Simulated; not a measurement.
# F4Co2, r2SCAN: a self-consistent calculation at fixed positions

Program: an electronic-structure code (development build), plane waves with its own PAW datasets. The cell is a known structure type with other elements put in, at an estimated volume. It was generated, and needn't be a real material.

## Input

Lengths are in Å, energies in eV and positions fractional. Keys for the starting density, mixing and convergence are left out.

```yaml
crystal:
  lattice:
    - [4.794168, 0.0, 0.0]
    - [0.0, 4.794168, 0.0]
    - [0.0, 0.0, 3.265656]
  atoms:
    - { symbol: F, position: [0.3046, 0.3046, 0.0] }
    - { symbol: F, position: [0.1954, 0.8046, 0.5] }
    - { symbol: F, position: [0.6954, 0.6954, 0.0] }
    - { symbol: F, position: [0.8046, 0.1954, 0.5] }
    - { symbol: Co, position: [0.0, 0.0, 0.0], spin: 3.0 }
    - { symbol: Co, position: [0.5, 0.5, 0.5], spin: -3.0 }
kpoints:
  mp_grid: { grid: [4, 4, 6], shift: [0.0, 0.0, 0.0] }
magnetization:
  spin_polarized: true
scf:
  occupations: { method: fermi_dirac }
hamiltonian:
  pseudopotentials: { kind: paw }
  xc: r2scan
basis:
  ecutwfc: 500
```

## Result

- Free energy: -13503.8461 eV per cell, -2250.6410 eV per atom (its zero depends on the PAW datasets)
- Energy extrapolated to zero smearing: -13503.8460 eV per cell
- Valence electrons: 62
- k-points at the start of the run: 28
- Spin: collinear
- Total spin moment of the cell: about 0.0 μB

Electrons near each atom are the smooth valence density's integral over a sphere (radii in Å: F 0.96, Co 1.39). The spheres may overlap, only waves up to 11 Å⁻¹ are summed, and the values aren't ionic charges. The spin moments are the program's own, from other spheres that don't overlap.

| Atom | Electrons | Spin moment, μB |
|---|---|---|
| F 1 | 6.75 | -0.02 |
| F 2 | 6.75 | 0.02 |
| F 3 | 6.75 | -0.02 |
| F 4 | 6.75 | 0.02 |
| Co 5 | 16.15 | 2.63 |
| Co 6 | 16.15 | -2.63 |

Long-wave Fourier components of the smooth valence density, as its integral over the cell times exp(-iG·r), in electrons:

| h k l | d, Å | Re | Im |
|---|---|---|---|
| 1 1 0 | 3.390 | 28.7 | 0.00 |
| 1 -1 0 | 3.390 | 28.7 | 0.00 |
| 0 1 1 | 2.699 | 16.5 | 0.00 |
| 0 1 -1 | 2.699 | 16.5 | 0.00 |
| 1 0 1 | 2.699 | 16.5 | 0.00 |
| 1 0 -1 | 2.699 | 16.5 | 0.00 |
| 0 2 0 | 2.397 | 7.34 | 0.00 |
| 2 0 0 | 2.397 | 7.34 | 0.00 |
| 1 1 1 | 2.352 | -16.5 | 0.00 |
| 1 1 -1 | 2.352 | -16.5 | 0.00 |
| 1 -1 1 | 2.352 | 16.5 | 0.00 |
| 1 -1 -1 | 2.352 | 16.5 | 0.00 |
| 1 2 0 | 2.144 | 10.3 | 0.00 |
| 1 -2 0 | 2.144 | -10.3 | 0.00 |

This state isn't known to be the ground state.
